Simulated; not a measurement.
# Ho4In2, r2SCAN: a self-consistent calculation at fixed positions

Program: an electronic-structure code (development build), plane waves with its own PAW datasets. The cell is a known structure type with other elements put in, then strained and with its atoms displaced. It was generated, and needn't be a real material.

## Input

Lengths are in Å, energies in eV and positions fractional. Keys for the starting density, mixing and convergence are left out.

```yaml
crystal:
  lattice:
    - [2.64872, 4.590153, 0.004753]
    - [-2.663734, 4.598821, 0.000683]
    - [0.005086, 0.003922, 6.646642]
  atoms:
    - { symbol: Ho, position: [0.334863, 0.364727, 0.741955] }
    - { symbol: Ho, position: [0.681446, 0.672972, 0.246987] }
    - { symbol: In, position: [0.379328, 0.339838, 0.23676] }
    - { symbol: In, position: [0.62069, 0.66353, 0.763099] }
    - { symbol: Ho, position: [0.993337, 0.980584, 0.018431] }
    - { symbol: Ho, position: [0.977212, 0.97589, 0.488426] }
kpoints:
  mp_grid: { grid: [4, 4, 3], shift: [0.5, 0.5, 0.5] }
magnetization:
  spin_polarized: false
scf:
  occupations: { method: fermi_dirac }
hamiltonian:
  pseudopotentials: { kind: paw }
  xc: r2scan
basis:
  ecutwfc: 500
```

## Result

- Free energy: -56537.5830 eV per cell, -9422.9305 eV per atom (its zero depends on the PAW datasets)
- Energy extrapolated to zero smearing: -56536.8424 eV per cell
- Valence electrons: 110
- k-points at the start of the run: 24
- Spin: not polarised

Electrons near each atom are the smooth valence density's integral over a sphere (radii in Å: Ho 1.40, In 1.40). The spheres may overlap, only waves up to 11 Å⁻¹ are summed, and the values aren't ionic charges.

| Atom | Electrons |
|---|---|
| Ho 1 | 18.97 |
| Ho 2 | 18.97 |
| In 3 | 11.67 |
| In 4 | 11.66 |
| Ho 5 | 18.94 |
| Ho 6 | 18.94 |

Long-wave Fourier components of the smooth valence density, as its integral over the cell times exp(-iG·r), in electrons:

| h k l | d, Å | Re | Im |
|---|---|---|---|
| 0 0 1 | 6.647 | 1.24 | -3.57 |
| 0 1 0 | 4.606 | 3.75 | 7.03 |
| 1 1 0 | 4.595 | 13.2 | 10.4 |
| 1 0 0 | 4.593 | 3.19 | 3.94 |
| 0 1 -1 | 3.787 | -10.7 | 6.16 |
| 0 1 1 | 3.784 | 9.87 | -5.37 |
| 1 0 1 | 3.782 | 14.4 | -4.95 |
| 1 1 1 | 3.781 | -8.41 | -1.31 |
| 1 1 -1 | 3.777 | 8.71 | -4.55 |
| 1 0 -1 | 3.775 | -15.9 | 3.69 |
| 0 0 2 | 3.323 | -16.9 | -3.22 |
| 0 1 -2 | 2.696 | 47.8 | 1.51 |
| 1 0 2 | 2.695 | 43.3 | 1.39 |
| 1 1 2 | 2.694 | 41.0 | 3.14 |

This state isn't known to be the ground state.
